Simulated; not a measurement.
# As2Fe4O8, PBE: a self-consistent calculation at fixed positions

Program: an electronic-structure code (development build), plane waves with its own PAW datasets. The cell is a known structure type with other elements put in, then strained and with its atoms displaced. It was generated, and needn't be a real material.

## Input

Lengths are in Å, energies in eV and positions fractional. Keys for the starting density, mixing and convergence are left out.

```yaml
crystal:
  lattice:
    - [0.022438, 4.219971, 4.312708]
    - [4.260363, -0.00627, 4.341416]
    - [4.232869, 4.221185, 0.021224]
  atoms:
    - { symbol: As, position: [0.116405, 0.11612, 0.125633] }
    - { symbol: As, position: [0.880062, 0.885259, 0.875638] }
    - { symbol: Fe, position: [0.506725, 0.502108, 0.499854] }
    - { symbol: Fe, position: [0.979396, 0.512673, 0.487748] }
    - { symbol: Fe, position: [0.505737, 0.46327, 0.016897] }
    - { symbol: Fe, position: [0.488924, 0.985324, 0.515956] }
    - { symbol: O, position: [0.24467, 0.265877, 0.242325] }
    - { symbol: O, position: [0.255944, 0.725552, 0.753844] }
    - { symbol: O, position: [0.246312, 0.249033, 0.77352] }
    - { symbol: O, position: [0.755644, 0.25721, 0.738574] }
    - { symbol: O, position: [0.748101, 0.264172, 0.25081] }
    - { symbol: O, position: [0.759594, 0.760425, 0.757281] }
    - { symbol: O, position: [0.240963, 0.766449, 0.220278] }
    - { symbol: O, position: [0.744922, 0.766601, 0.224167] }
kpoints:
  mp_grid: { grid: [4, 4, 4], shift: [0.0, 0.0, 0.0] }
magnetization:
  spin_polarized: false
scf:
  occupations: { method: fermi_dirac }
  lower_state_search: "off"
hamiltonian:
  pseudopotentials: { kind: paw }
  xc: pbe
basis:
  ecutwfc: 420
```

## Result

- Free energy: -32161.1781 eV per cell, -2297.2270 eV per atom (its zero depends on the PAW datasets)
- Energy extrapolated to zero smearing: -32160.8542 eV per cell
- Valence electrons: 142
- k-points at the start of the run: 36
- Spin: not polarised

Electrons near each atom are the smooth valence density's integral over a sphere (radii in Å: As 1.40, Fe 1.40, O 0.95). The spheres may overlap, only waves up to 11 Å⁻¹ are summed, and the values aren't ionic charges.

| Atom | Electrons |
|---|---|
| As 1 | 15.61 |
| As 2 | 15.60 |
| Fe 3 | 15.64 |
| Fe 4 | 15.53 |
| Fe 5 | 15.74 |
| Fe 6 | 15.40 |
| O 7 | 5.63 |
| O 8 | 5.67 |
| O 9 | 5.71 |
| O 10 | 5.69 |
| O 11 | 5.70 |
| O 12 | 5.67 |
| O 13 | 5.72 |
| O 14 | 5.76 |

Long-wave Fourier components of the smooth valence density, as its integral over the cell times exp(-iG·r), in electrons:

| h k l | d, Å | Re | Im |
|---|---|---|---|
| 0 1 0 | 4.940 | -9.36 | -0.73 |
| 1 1 1 | 4.931 | 9.78 | 4.64 |
| 0 0 1 | 4.899 | -7.24 | -1.11 |
| 1 0 0 | 4.897 | -8.78 | 2.09 |
| 1 1 0 | 4.316 | 2.31 | -0.20 |
| 0 1 1 | 4.235 | 1.49 | -0.95 |
| 1 0 1 | 4.224 | 1.43 | -3.04 |
| 1 2 1 | 3.041 | -19.0 | -4.57 |
| 0 1 -1 | 3.021 | 20.7 | -5.97 |
| 2 1 1 | 3.016 | -19.8 | -2.39 |
| 1 0 -1 | 3.006 | 19.5 | -1.06 |
| 1 -1 0 | 2.992 | 19.6 | -4.24 |
| 1 1 2 | 2.989 | -19.4 | -5.17 |
| 1 2 0 | 2.603 | -32.6 | -6.57 |

This state isn't known to be the ground state.
